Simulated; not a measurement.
# Ni8Tm2B2, PBE: a self-consistent calculation at fixed positions

Program: an electronic-structure code (development build), plane waves with its own PAW datasets. The cell is a slab in vacuum. It was generated, and needn't be a real material.

## Input

Lengths are in Å, energies in eV and positions fractional. Keys for the starting density, mixing and convergence are left out.

```yaml
crystal:
  lattice:
    - [8.565689, 0.0, 0.0]
    - [-1.45693, 4.775061, 0.0]
    - [0.0, 0.0, 16.653877]
  atoms:
    - { symbol: Ni, position: [0.052775, 0.593693, 0.046718] }
    - { symbol: Ni, position: [0.161085, 0.133581, 0.115031] }
    - { symbol: Tm, position: [0.264236, 0.68891, 0.21078] }
    - { symbol: Ni, position: [0.898083, 0.747375, 0.16048] }
    - { symbol: Ni, position: [0.907174, 0.259144, 0.138016] }
    - { symbol: Ni, position: [0.757524, 0.410138, 0.040344] }
    - { symbol: Ni, position: [0.474749, 0.271125, 0.142555] }
    - { symbol: Ni, position: [0.315054, 0.453117, 0.027632] }
    - { symbol: Ni, position: [0.312034, 0.940874, 0.025254] }
    - { symbol: B, position: [0.697203, 0.410252, 0.168836] }
    - { symbol: B, position: [0.519926, 0.292719, 0.016638] }
    - { symbol: Tm, position: [0.593209, 0.82659, 0.102065] }
kpoints:
  mp_grid: { grid: [3, 4, 1], shift: [0.5, 0.5, 0.0] }
magnetization:
  spin_polarized: false
scf:
  occupations: { method: fermi_dirac }
  lower_state_search: "off"
hamiltonian:
  pseudopotentials: { kind: paw }
  xc: pbe
basis:
  ecutwfc: 420
```

## Result

- Free energy: -72845.9580 eV per cell, -6070.4965 eV per atom (its zero depends on the PAW datasets)
- Energy extrapolated to zero smearing: -72845.3717 eV per cell
- Valence electrons: 196
- k-points at the start of the run: 6
- Spin: not polarised

Electrons near each atom are the smooth valence density's integral over a sphere (radii in Å: Ni 1.38, Tm 1.40, B 1.15). The spheres may overlap, only waves up to 11 Å⁻¹ are summed, and the values aren't ionic charges.

| Atom | Electrons |
|---|---|
| Ni 1 | 17.43 |
| Ni 2 | 17.56 |
| Tm 3 | 20.79 |
| Ni 4 | 17.58 |
| Ni 5 | 17.65 |
| Ni 6 | 17.71 |
| Ni 7 | 17.91 |
| Ni 8 | 17.63 |
| Ni 9 | 17.62 |
| B 10 | 2.78 |
| B 11 | 2.66 |
| Tm 12 | 20.89 |

Long-wave Fourier components of the smooth valence density, as its integral over the cell times exp(-iG·r), in electrons:

| h k l | d, Å | Re | Im |
|---|---|---|---|
| 0 0 1 | 16.654 | 143 | -108 |
| 0 0 2 | 8.327 | 38.6 | -130 |
| 1 0 0 | 8.193 | 0.68 | -24.1 |
| 1 0 1 | 7.351 | -11.2 | -19.8 |
| 1 0 -1 | 7.351 | 7.72 | -10.6 |
| 1 0 2 | 5.840 | -7.42 | -10.9 |
| 1 0 -2 | 5.840 | -6.47 | -0.95 |
| 0 0 3 | 5.551 | -24.1 | -75.6 |
| 1 -1 0 | 4.776 | -20.3 | -11.2 |
| 0 1 0 | 4.775 | -20.4 | 5.15 |
| 1 0 3 | 4.596 | 0.07 | -17.1 |
| 1 0 -3 | 4.596 | -20.0 | -16.7 |
| 1 -1 1 | 4.591 | -14.7 | -4.08 |
| 1 -1 -1 | 4.591 | -11.8 | -19.5 |

This state isn't known to be the ground state.
